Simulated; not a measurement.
# P2Mn2Ca2, PBE: a self-consistent calculation at fixed positions

Program: an electronic-structure code (development build), plane waves with its own PAW datasets. The cell is a known structure type with other elements put in, at an estimated volume. It was generated, and needn't be a real material.

## Input

Lengths are in Å, energies in eV and positions fractional. Keys for the starting density, mixing and convergence are left out.

```yaml
crystal:
  lattice:
    - [4.285591, 0.0, 0.0]
    - [0.0, 4.285591, 0.0]
    - [0.0, 0.0, 7.320884]
  atoms:
    - { symbol: P, position: [0.25, 0.25, 0.7118] }
    - { symbol: P, position: [0.75, 0.75, 0.2882] }
    - { symbol: Mn, position: [0.75, 0.25, 0.5] }
    - { symbol: Mn, position: [0.25, 0.75, 0.5] }
    - { symbol: Ca, position: [0.25, 0.25, 0.1636] }
    - { symbol: Ca, position: [0.75, 0.75, 0.8364] }
kpoints:
  mp_grid: { grid: [4, 4, 3], shift: [0.0, 0.0, 0.5] }
magnetization:
  spin_polarized: false
scf:
  occupations: { method: gaussian, width: 0.1611 }
  lower_state_search: "off"
hamiltonian:
  pseudopotentials: { kind: paw }
  xc: pbe
basis:
  ecutwfc: 420
```

## Result

- Free energy: -12943.8892 eV per cell, -2157.3149 eV per atom (its zero depends on the PAW datasets)
- Energy extrapolated to zero smearing: -12943.7929 eV per cell
- Valence electrons: 60
- k-points at the start of the run: 12
- Spin: not polarised

Electrons near each atom are the smooth valence density's integral over a sphere (radii in Å: P 1.39, Mn 1.40, Ca 1.40). The spheres may overlap, only waves up to 11 Å⁻¹ are summed, and the values aren't ionic charges.

| Atom | Electrons |
|---|---|
| P 1 | 4.37 |
| P 2 | 4.37 |
| Mn 3 | 14.18 |
| Mn 4 | 14.18 |
| Ca 5 | 8.40 |
| Ca 6 | 8.40 |

Long-wave Fourier components of the smooth valence density, as its integral over the cell times exp(-iG·r), in electrons:

| h k l | d, Å | Re | Im |
|---|---|---|---|
| 0 0 1 | 7.321 | -21.1 | 0.00 |
| 0 1 1 | 3.699 | -6.17 | 0.00 |
| 0 1 -1 | 3.699 | 6.17 | 0.00 |
| 1 0 1 | 3.699 | -6.17 | 0.00 |
| 1 0 -1 | 3.699 | 6.17 | 0.00 |
| 0 0 2 | 3.660 | 12.4 | 0.00 |
| 1 1 0 | 3.030 | 5.96 | 0.00 |
| 1 -1 0 | 3.030 | -5.96 | 0.00 |
| 1 1 1 | 2.800 | -24.7 | 0.00 |
| 1 1 -1 | 2.800 | -24.7 | 0.00 |
| 1 -1 1 | 2.800 | 24.7 | 0.00 |
| 1 -1 -1 | 2.800 | 24.7 | 0.00 |
| 0 1 2 | 2.783 | -10.5 | 0.00 |
| 0 1 -2 | 2.783 | 10.5 | 0.00 |

This state isn't known to be the ground state.
